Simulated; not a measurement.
# As4CoO6K, PBE: a self-consistent calculation at fixed positions

Program: an electronic-structure code (development build), plane waves with its own PAW datasets. The cell is a known structure type with other elements put in, then strained and with its atoms displaced. It was generated, and needn't be a real material.

## Input

Lengths are in Å, energies in eV and positions fractional. Keys for the starting density, mixing and convergence are left out.

```yaml
crystal:
  lattice:
    - [2.517413, 4.402647, 0.05207]
    - [-2.561337, 4.428007, 0.112156]
    - [-0.102465, 0.161692, 8.695955]
  atoms:
    - { symbol: As, position: [0.347891, 0.310844, 0.20132] }
    - { symbol: As, position: [0.648182, 0.695993, 0.194509] }
    - { symbol: As, position: [0.35455, 0.31506, 0.774411] }
    - { symbol: As, position: [0.663635, 0.663658, 0.778554] }
    - { symbol: Co, position: [0.986695, 0.007584, 0.985126] }
    - { symbol: O, position: [0.473684, 0.51856, 0.314554] }
    - { symbol: O, position: [0.525622, 0.027957, 0.335514] }
    - { symbol: O, position: [0.977856, 0.506766, 0.331936] }
    - { symbol: O, position: [0.036877, 0.473303, 0.677161] }
    - { symbol: O, position: [0.482396, 0.995228, 0.693251] }
    - { symbol: O, position: [0.472683, 0.495901, 0.675731] }
    - { symbol: K, position: [0.98277, 0.999625, 0.507869] }
kpoints:
  mp_grid: { grid: [4, 4, 2], shift: [0.5, 0.0, 0.0] }
magnetization:
  spin_polarized: false
scf:
  occupations: { method: fermi_dirac }
  lower_state_search: "off"
hamiltonian:
  pseudopotentials: { kind: paw }
  xc: pbe
basis:
  ecutwfc: 420
```

## Result

- Free energy: -29483.2117 eV per cell, -2456.9343 eV per atom (its zero depends on the PAW datasets)
- Energy extrapolated to zero smearing: -29483.0080 eV per cell
- Valence electrons: 122
- k-points at the start of the run: 16
- Spin: not polarised

Electrons near each atom are the smooth valence density's integral over a sphere (radii in Å: As 1.40, Co 1.39, O 0.95, K 1.40). The spheres may overlap, only waves up to 11 Å⁻¹ are summed, and the values aren't ionic charges.

| Atom | Electrons |
|---|---|
| As 1 | 15.13 |
| As 2 | 14.58 |
| As 3 | 17.29 |
| As 4 | 15.45 |
| Co 5 | 15.92 |
| O 6 | 5.75 |
| O 7 | 5.79 |
| O 8 | 5.65 |
| O 9 | 5.94 |
| O 10 | 6.13 |
| O 11 | 6.04 |
| K 12 | 7.83 |

Long-wave Fourier components of the smooth valence density, as its integral over the cell times exp(-iG·r), in electrons:

| h k l | d, Å | Re | Im |
|---|---|---|---|
| 0 0 1 | 8.690 | 6.43 | 3.36 |
| 0 1 0 | 4.419 | -8.89 | -2.26 |
| 1 1 0 | 4.413 | -13.8 | 3.46 |
| 1 0 0 | 4.383 | -16.9 | 0.48 |
| 0 0 2 | 4.345 | -39.2 | -3.27 |
| 0 1 1 | 4.002 | 9.70 | -0.19 |
| 1 1 1 | 3.995 | 7.52 | 0.07 |
| 1 0 -1 | 3.917 | 3.27 | 0.48 |
| 1 0 1 | 3.911 | 6.90 | 3.24 |
| 0 1 -1 | 3.878 | 6.52 | 0.98 |
| 1 1 -1 | 3.877 | 5.64 | -3.69 |
| 0 1 2 | 3.160 | 37.9 | 4.96 |
| 1 1 2 | 3.155 | 40.0 | 3.69 |
| 1 0 -2 | 3.089 | 46.6 | -2.01 |

This state isn't known to be the ground state.
